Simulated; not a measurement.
# Na4C8Ag4N8Er, a composed functional: a self-consistent calculation at fixed positions

Program: an electronic-structure code (development build), plane waves with its own PAW datasets. The cell is a crystal's, with a point defect. It was generated, and needn't be a real material.

## Input

Lengths are in Å, energies in eV and positions fractional. Keys for the starting density, mixing and convergence are left out.

```yaml
crystal:
  lattice:
    - [3.349896, 5.91324, 0.088524]
    - [3.450657, -2.030577, -0.008305]
    - [0.562934, -0.234642, -18.218629]
  atoms:
    - { symbol: Na, position: [0.475758, 0.52139, 0.248642] }
    - { symbol: Na, position: [0.977152, 0.015685, 0.24919] }
    - { symbol: Na, position: [0.014097, 0.966108, 0.748678] }
    - { symbol: Na, position: [0.517903, 0.486951, 0.751058] }
    - { symbol: C, position: [0.397663, 0.986165, 0.89442] }
    - { symbol: C, position: [0.89192, 0.475964, 0.893254] }
    - { symbol: C, position: [0.209549, 0.415575, 0.607764] }
    - { symbol: C, position: [0.709769, 0.907835, 0.606671] }
    - { symbol: C, position: [0.103798, 0.510984, 0.110157] }
    - { symbol: C, position: [0.603883, 0.025832, 0.108738] }
    - { symbol: C, position: [0.29282, 0.095717, 0.387542] }
    - { symbol: C, position: [0.793196, 0.585155, 0.390669] }
    - { symbol: Ag, position: [0.242484, 0.243314, 0.502076] }
    - { symbol: Ag, position: [0.749748, 0.754282, 0.499323] }
    - { symbol: Ag, position: [0.002893, 0.513798, 0.001046] }
    - { symbol: Ag, position: [0.496203, 0.999701, 0.999553] }
    - { symbol: "N", position: [0.346163, 0.968065, 0.826428] }
    - { symbol: "N", position: [0.847259, 0.482191, 0.828102] }
    - { symbol: "N", position: [0.187709, 0.491884, 0.67503] }
    - { symbol: "N", position: [0.692599, 0.004059, 0.67275] }
    - { symbol: "N", position: [0.154833, 0.525904, 0.172259] }
    - { symbol: "N", position: [0.657097, 0.023121, 0.176085] }
    - { symbol: "N", position: [0.318909, 0.013288, 0.328646] }
    - { symbol: "N", position: [0.809926, 0.502349, 0.327702] }
    - { symbol: Er, position: [0.258056, 0.538236, 0.88002], spin: 3.0 }
kpoints:
  mp_grid: { grid: [3, 5, 1], shift: [0.0, 0.5, 0.0] }
magnetization:
  spin_polarized: true
scf:
  occupations: { method: cold, width: 0.0113 }
hamiltonian:
  pseudopotentials: { kind: paw }
  xc: { exchange: r2scan, correlation: pbesol }
total_charge: 1
basis:
  ecutwfc: 500
```

## Result

- Free energy: -53629.2568 eV per cell, -2145.1703 eV per atom (its zero depends on the PAW datasets)
- Energy extrapolated to zero smearing: -53629.2567 eV per cell
- Valence electrons: 205
- k-points at the start of the run: 8
- Spin: collinear

Electrons near each atom are the smooth valence density's integral over a sphere (radii in Å: Na 1.40, C 1.06, Ag 1.40, N 1.02, Er 1.40). The spheres may overlap, only waves up to 11 Å⁻¹ are summed, and the values aren't ionic charges. The spin moments are the program's own, from other spheres that don't overlap.

| Atom | Electrons | Spin moment, μB |
|---|---|---|
| Na 1 | 8.14 | 0.00 |
| Na 2 | 8.14 | 0.00 |
| Na 3 | 8.17 | 0.00 |
| Na 4 | 8.18 | 0.00 |
| C 5 | 4.57 | 0.00 |
| C 6 | 4.41 | 0.00 |
| C 7 | 4.10 | 0.00 |
| C 8 | 4.10 | 0.00 |
| C 9 | 4.50 | 0.00 |
| C 10 | 4.15 | 0.00 |
| C 11 | 4.58 | 0.00 |
| C 12 | 4.36 | 0.00 |
| Ag 13 | 18.02 | -0.01 |
| Ag 14 | 18.06 | -0.01 |
| Ag 15 | 18.14 | 0.00 |
| Ag 16 | 18.16 | 0.01 |
| N 17 | 5.30 | -0.01 |
| N 18 | 5.16 | 0.00 |
| N 19 | 5.06 | 0.00 |
| N 20 | 5.06 | 0.00 |
| N 21 | 5.24 | 0.00 |
| N 22 | 5.03 | 0.00 |
| N 23 | 5.36 | 0.00 |
| N 24 | 5.20 | 0.00 |
| Er 25 | 20.38 | 2.79 |

Long-wave Fourier components of the smooth valence density, as its integral over the cell times exp(-iG·r), in electrons:

| h k l | d, Å | Re | Im |
|---|---|---|---|
| 0 0 1 | 18.217 | 15.7 | 14.5 |
| 0 0 2 | 9.108 | 23.4 | 20.0 |
| 1 0 0 | 6.796 | -0.52 | -20.1 |
| 1 0 -1 | 6.385 | -15.2 | -14.5 |
| 1 0 1 | 6.349 | 11.7 | -15.7 |
| 0 0 3 | 6.072 | -11.9 | 15.4 |
| 1 0 -2 | 5.469 | -17.5 | 0.09 |
| 1 0 2 | 5.425 | 18.7 | -3.96 |
| 0 0 4 | 4.554 | 40.7 | 2.38 |
| 1 0 -3 | 4.547 | -14.2 | 12.0 |
| 1 0 3 | 4.509 | 14.1 | 9.01 |
| 0 1 0 | 4.001 | -15.4 | 5.86 |
| 0 1 1 | 3.937 | -16.5 | -6.73 |
| 0 1 -1 | 3.879 | -9.18 | 15.3 |

This state isn't known to be the ground state. An open f shell has many self-consistent states, and a run often ends in a higher one.
